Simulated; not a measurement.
# Cd2Mg2, a composed functional: a self-consistent calculation at fixed positions

Program: an electronic-structure code (development build), plane waves with its own PAW datasets. The cell matches entry 2310317 of the Crystallography Open Database, at 1.042 times its volume per atom.

## Input

Lengths are in Å, energies in eV and positions fractional. Keys for the starting density, mixing and convergence are left out.

```yaml
crystal:
  lattice:
    - [5.07502365, 0.0, 0.0]
    - [0.0, 3.27218413, 0.0]
    - [0.0, 0.0, 5.35072222]
  atoms:
    - { symbol: Cd, position: [0.25, 0.0, 0.177] }
    - { symbol: Cd, position: [0.75, 0.0, 0.823] }
    - { symbol: Mg, position: [0.25, 0.5, 0.682] }
    - { symbol: Mg, position: [0.75, 0.5, 0.318] }
kpoints:
  mp_grid: { grid: [4, 6, 4], shift: [0.5, 0.5, 0.0] }
magnetization:
  spin_polarized: false
scf:
  occupations: { method: fermi_dirac, width: 0.0488 }
  lower_state_search: "off"
hamiltonian:
  pseudopotentials: { kind: paw }
  xc: { exchange: { pbe: 0.65, rpbe: 0.35 }, correlation: lda }
basis:
  ecutwfc: 420
```

## Result

- Free energy: -20498.2476 eV per cell, -5124.5619 eV per atom (its zero depends on the PAW datasets)
- Energy extrapolated to zero smearing: -20498.2429 eV per cell
- Valence electrons: 60
- k-points at the start of the run: 18
- Spin: not polarised

Electrons near each atom are the smooth valence density's integral over a sphere (radii in Å: Cd 1.40, Mg 1.40). The spheres may overlap, only waves up to 11 Å⁻¹ are summed, and the values aren't ionic charges.

| Atom | Electrons |
|---|---|
| Cd 1 | 18.80 |
| Cd 2 | 18.80 |
| Mg 3 | 8.84 |
| Mg 4 | 8.84 |

Long-wave Fourier components of the smooth valence density, as its integral over the cell times exp(-iG·r), in electrons:

| h k l | d, Å | Re | Im |
|---|---|---|---|
| 0 0 1 | 5.351 | 8.22 | 0.00 |
| 1 0 1 | 3.682 | -13.3 | 0.00 |
| 1 0 -1 | 3.682 | 13.3 | 0.00 |
| 0 1 0 | 3.272 | 13.9 | 0.00 |
| 0 1 1 | 2.792 | 17.0 | 0.00 |
| 0 1 -1 | 2.792 | 17.0 | 0.00 |
| 0 0 2 | 2.675 | -23.9 | 0.00 |
| 2 0 0 | 2.538 | -36.7 | 0.00 |
| 1 1 1 | 2.446 | -32.2 | 0.00 |
| 1 1 -1 | 2.446 | 32.2 | 0.00 |
| 1 -1 1 | 2.446 | -32.2 | 0.00 |
| 1 -1 -1 | 2.446 | 32.2 | 0.00 |
| 1 0 2 | 2.367 | -27.1 | 0.00 |
| 1 0 -2 | 2.367 | 27.1 | 0.00 |

This state isn't known to be the ground state.
